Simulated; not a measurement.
# AgCs2Cl6, PBE: a self-consistent calculation at fixed positions

Program: an electronic-structure code (development build), plane waves with its own PAW datasets. The cell is a known structure type with other elements put in, then strained and with its atoms displaced. It was generated, and needn't be a real material.

## Input

Lengths are in Å, energies in eV and positions fractional. Keys for the starting density, mixing and convergence are left out.

```yaml
crystal:
  lattice:
    - [-0.000188, 5.236169, 5.274486]
    - [5.265486, -0.048, 5.322299]
    - [5.215131, 5.233627, 0.002355]
  atoms:
    - { symbol: Ag, position: [0.007861, 0.010166, 0.964818] }
    - { symbol: Cs, position: [0.229047, 0.249056, 0.253133] }
    - { symbol: Cs, position: [0.717158, 0.769824, 0.766109] }
    - { symbol: Cl, position: [0.792479, 0.23765, 0.222084] }
    - { symbol: Cl, position: [0.230044, 0.78337, 0.218962] }
    - { symbol: Cl, position: [0.234565, 0.787573, 0.773126] }
    - { symbol: Cl, position: [0.754093, 0.226912, 0.803149] }
    - { symbol: Cl, position: [0.245239, 0.219146, 0.775667] }
    - { symbol: Cl, position: [0.762858, 0.758609, 0.251989] }
kpoints:
  mp_grid: { grid: [3, 3, 3], shift: [0.5, 0.0, 0.5] }
magnetization:
  spin_polarized: false
scf:
  occupations: { method: fermi_dirac, width: 0.0418 }
  lower_state_search: "off"
hamiltonian:
  pseudopotentials: { kind: paw }
  xc: pbe
basis:
  ecutwfc: 420
```

## Result

- Free energy: -25417.2052 eV per cell, -2824.1339 eV per atom (its zero depends on the PAW datasets)
- Energy extrapolated to zero smearing: -25417.1868 eV per cell
- Valence electrons: 79
- k-points at the start of the run: 14
- Spin: not polarised

Electrons near each atom are the smooth valence density's integral over a sphere (radii in Å: Ag 1.40, Cs 1.40, Cl 1.28). The spheres may overlap, only waves up to 11 Å⁻¹ are summed, and the values aren't ionic charges.

| Atom | Electrons |
|---|---|
| Ag 1 | 18.32 |
| Cs 2 | 6.68 |
| Cs 3 | 6.69 |
| Cl 4 | 6.10 |
| Cl 5 | 6.11 |
| Cl 6 | 6.26 |
| Cl 7 | 6.24 |
| Cl 8 | 6.17 |
| Cl 9 | 6.10 |

Long-wave Fourier components of the smooth valence density, as its integral over the cell times exp(-iG·r), in electrons:

| h k l | d, Å | Re | Im |
|---|---|---|---|
| 0 1 0 | 6.136 | 23.1 | -1.21 |
| 1 0 0 | 6.063 | 20.0 | -1.03 |
| 1 1 1 | 6.062 | 20.6 | 1.30 |
| 0 0 1 | 6.058 | 22.8 | 3.26 |
| 1 1 0 | 5.297 | 15.2 | -5.31 |
| 1 0 1 | 5.259 | 15.8 | -0.37 |
| 0 1 1 | 5.240 | 15.8 | 3.34 |
| 0 1 -1 | 3.748 | 14.2 | -6.53 |
| 1 2 1 | 3.743 | 14.4 | 1.52 |
| 1 -1 0 | 3.730 | 14.2 | 0.61 |
| 2 1 1 | 3.716 | 13.5 | 1.25 |
| 1 0 -1 | 3.708 | 13.2 | -0.55 |
| 1 1 2 | 3.694 | 14.1 | 5.45 |
| 1 2 0 | 3.208 | 12.9 | -2.89 |

This state isn't known to be the ground state.
